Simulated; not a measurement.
# Cu2Te2, LDA: a self-consistent calculation at fixed positions

Program: an electronic-structure code (development build), plane waves with its own PAW datasets. The cell is a known structure type with other elements put in, at an estimated volume. It was generated, and needn't be a real material.

## Input

Lengths are in Å, energies in eV and positions fractional. Keys for the starting density, mixing and convergence are left out.

```yaml
crystal:
  lattice:
    - [2.9175521, 2.9175521, 0.0]
    - [-2.9175521, 2.9175521, 0.0]
    - [0.0, 0.0, 5.8351042]
  atoms:
    - { symbol: Cu, position: [0.0, 0.0, 0.0], spin: 1.0 }
    - { symbol: Cu, position: [0.5, 0.5, 0.5], spin: 1.0 }
    - { symbol: Te, position: [0.0, 0.0, 0.5] }
    - { symbol: Te, position: [0.5, 0.5, 0.0] }
kpoints:
  mp_grid: { grid: [4, 4, 3], shift: [0.0, 0.0, 0.0] }
magnetization:
  spin_polarized: true
scf:
  occupations: { method: fermi_dirac }
hamiltonian:
  pseudopotentials: { kind: paw }
  xc: lda
basis:
  ecutwfc: 420
```

## Result

- Free energy: -26764.5675 eV per cell, -6691.1419 eV per atom (its zero depends on the PAW datasets)
- Energy extrapolated to zero smearing: -26764.5348 eV per cell
- Valence electrons: 70
- k-points at the start of the run: 12
- Spin: collinear, with every site's spin moment under 0.01 μB

Electrons near each atom are the smooth valence density's integral over a sphere (radii in Å: Cu 1.40, Te 1.40). The spheres may overlap, only waves up to 11 Å⁻¹ are summed, and the values aren't ionic charges.

| Atom | Electrons |
|---|---|
| Cu 1 | 18.21 |
| Cu 2 | 18.21 |
| Te 3 | 14.00 |
| Te 4 | 14.00 |

Long-wave Fourier components of the smooth valence density, as the integral over the cell of the density times exp(-iG·r), in electrons:

| h k l | d, Å | Re | Im |
|---|---|---|---|
| 0 1 1 | 3.369 | 9.96 | 0.00 |
| 0 1 -1 | 3.369 | 9.96 | 0.00 |
| 1 0 1 | 3.369 | 9.96 | 0.00 |
| 1 0 -1 | 3.369 | 9.96 | 0.00 |
| 0 0 2 | 2.918 | 46.8 | 0.00 |
| 1 1 0 | 2.918 | 46.9 | 0.00 |
| 1 -1 0 | 2.918 | 46.9 | 0.00 |
| 0 2 0 | 2.063 | 35.8 | 0.00 |
| 1 1 2 | 2.063 | 35.8 | 0.00 |
| 1 1 -2 | 2.063 | 35.8 | 0.00 |
| 1 -1 2 | 2.063 | 35.8 | 0.00 |
| 1 -1 -2 | 2.063 | 35.8 | 0.00 |
| 2 0 0 | 2.063 | 35.8 | 0.00 |
| 0 1 3 | 1.759 | 10.5 | 0.00 |

This state isn't known to be the ground state.
